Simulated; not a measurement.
# Ba2SrOsO6, a composed functional: a self-consistent calculation at fixed positions

Program: an electronic-structure code (development build), plane waves with its own PAW datasets. The cell is a known structure type with other elements put in, at an estimated volume. It was generated, and needn't be a real material.

## Input

Lengths are in Å, energies in eV and positions fractional. Keys for the starting density, mixing and convergence are left out.

```yaml
crystal:
  lattice:
    - [0.0, 4.232025, 4.232025]
    - [4.232025, 0.0, 4.232025]
    - [4.232025, 4.232025, 0.0]
  atoms:
    - { symbol: Ba, position: [0.25, 0.25, 0.25] }
    - { symbol: Ba, position: [0.75, 0.75, 0.75] }
    - { symbol: Sr, position: [0.5, 0.5, 0.5] }
    - { symbol: Os, position: [0.0, 0.0, 0.0] }
    - { symbol: O, position: [0.767, 0.233, 0.233] }
    - { symbol: O, position: [0.233, 0.767, 0.233] }
    - { symbol: O, position: [0.233, 0.767, 0.767] }
    - { symbol: O, position: [0.767, 0.233, 0.767] }
    - { symbol: O, position: [0.233, 0.233, 0.767] }
    - { symbol: O, position: [0.767, 0.767, 0.233] }
kpoints:
  mp_grid: { grid: [2, 2, 2], shift: [0, 0, 0] }
magnetization:
  spin_polarized: false
scf:
  occupations: { method: methfessel_paxton, width: 0.0205 }
hamiltonian:
  pseudopotentials: { kind: paw }
  xc:
    exchange: pbe
    correlation: pbe
    exx: { coeff: 0.372, omega: 0.337 }
basis:
  ecutwfc: 420
```

## Result

The hybrid ran on the mesh above. Its free energy and density were then corrected to a 4×4×4 mesh, by adding the change that a PBE run showed between the two meshes.

- Free energy: -30254.9457 eV per cell, -3025.4946 eV per atom (its zero depends on the PAW datasets)
- Valence electrons: 82
- k-points at the start of the run: 3
- Spin: not polarised

Electrons near each atom are the smooth valence density's integral over a sphere (radii in Å: Ba 1.40, Sr 1.40, Os 1.40, O 0.95). The spheres may overlap, only waves up to 11 Å⁻¹ are summed, and the values aren't ionic charges.

| Atom | Electrons |
|---|---|
| Ba 1 | 7.32 |
| Ba 2 | 7.32 |
| Sr 3 | 8.53 |
| Os 4 | 15.33 |
| O 5 | 5.72 |
| O 6 | 5.72 |
| O 7 | 5.72 |
| O 8 | 5.72 |
| O 9 | 5.72 |
| O 10 | 5.72 |

Long-wave Fourier components of the smooth valence density, as the integral over the cell of the density times exp(-iG·r), in electrons:

| h k l | d, Å | Re | Im |
|---|---|---|---|
| 0 0 1 | 4.887 | 8.64 | 0.00 |
| 0 1 0 | 4.887 | 8.64 | 0.00 |
| 1 0 0 | 4.887 | 8.64 | 0.00 |
| 1 1 1 | 4.887 | 8.64 | 0.00 |
| 0 1 1 | 4.232 | 17.8 | 0.00 |
| 1 0 1 | 4.232 | 17.8 | 0.00 |
| 1 1 0 | 4.232 | 17.8 | 0.00 |
| 0 1 -1 | 2.993 | 11.5 | 0.00 |
| 1 0 -1 | 2.993 | 11.5 | 0.00 |
| 1 1 2 | 2.993 | 11.5 | 0.00 |
| 1 2 1 | 2.993 | 11.5 | 0.00 |
| 1 -1 0 | 2.993 | 11.5 | 0.00 |
| 2 1 1 | 2.993 | 11.5 | 0.00 |
| 0 1 2 | 2.552 | 2.67 | 0.00 |

This state isn't known to be the ground state.
